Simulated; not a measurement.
# Ba2O6TbSb, PBE: a self-consistent calculation at fixed positions

Program: an electronic-structure code (development build), plane waves with its own PAW datasets. The cell is a slab in vacuum. It was generated, and needn't be a real material.

## Input

Lengths are in Å, energies in eV and positions fractional. Keys for the starting density, mixing and convergence are left out.

```yaml
crystal:
  lattice:
    - [5.984567, 0.0, 0.0]
    - [3.010324, -5.170172, 0.0]
    - [0.0, 0.0, 15.767883]
  atoms:
    - { symbol: Ba, position: [0.379585, 0.363659, 0.112698] }
    - { symbol: Ba, position: [0.024655, 0.049231, 0.267068] }
    - { symbol: O, position: [0.533742, 0.522478, 0.274795] }
    - { symbol: O, position: [0.372042, 0.888795, 0.116839] }
    - { symbol: O, position: [0.901192, 0.863739, 0.103227] }
    - { symbol: O, position: [0.062137, 0.539375, 0.272655] }
    - { symbol: O, position: [0.875012, 0.358321, 0.105205] }
    - { symbol: O, position: [0.517148, 0.0644, 0.276532] }
    - { symbol: Tb, position: [0.684212, 0.717576, 0.188266] }
    - { symbol: Sb, position: [0.044238, 0.047704, 0.035863] }
kpoints:
  mp_grid: { grid: [4, 4, 1], shift: [0.0, 0.0, 0.0] }
magnetization:
  spin_polarized: false
scf:
  occupations: { method: fermi_dirac, width: 0.0123 }
  lower_state_search: "off"
hamiltonian:
  pseudopotentials: { kind: paw }
  xc: pbe
basis:
  ecutwfc: 420
```

## Result

- Free energy: -31729.7567 eV per cell, -3172.9757 eV per atom (its zero depends on the PAW datasets)
- Energy extrapolated to zero smearing: -31729.7494 eV per cell
- Valence electrons: 90
- k-points at the start of the run: 10
- Spin: not polarised

Electrons near each atom are the smooth valence density's integral over a sphere (radii in Å: Ba 1.40, O 0.95, Tb 1.40, Sb 1.40). The spheres may overlap, only waves up to 11 Å⁻¹ are summed, and the values aren't ionic charges.

| Atom | Electrons |
|---|---|
| Ba 1 | 7.34 |
| Ba 2 | 7.32 |
| O 3 | 5.41 |
| O 4 | 5.71 |
| O 5 | 5.64 |
| O 6 | 5.38 |
| O 7 | 5.69 |
| O 8 | 5.41 |
| Tb 9 | 17.22 |
| Sb 10 | 13.37 |

Long-wave Fourier components of the smooth valence density, as its integral over the cell times exp(-iG·r), in electrons:

| h k l | d, Å | Re | Im |
|---|---|---|---|
| 0 0 1 | 15.768 | 38.4 | -65.2 |
| 0 0 2 | 7.884 | -20.2 | -36.1 |
| 0 0 3 | 5.256 | -6.31 | -0.54 |
| 1 1 0 | 5.188 | -0.55 | -13.3 |
| 1 0 0 | 5.172 | 5.70 | 8.30 |
| 0 1 0 | 5.170 | 8.79 | 8.23 |
| 1 1 1 | 4.928 | -2.53 | -1.74 |
| 1 1 -1 | 4.928 | 13.3 | -16.9 |
| 1 0 1 | 4.914 | 19.3 | 4.93 |
| 1 0 -1 | 4.914 | -0.15 | -1.50 |
| 0 1 1 | 4.913 | 20.5 | 1.54 |
| 0 1 -1 | 4.913 | -0.04 | 1.52 |
| 1 1 2 | 4.333 | 6.86 | 3.17 |
| 1 1 -2 | 4.333 | 24.6 | -4.03 |

This state isn't known to be the ground state.
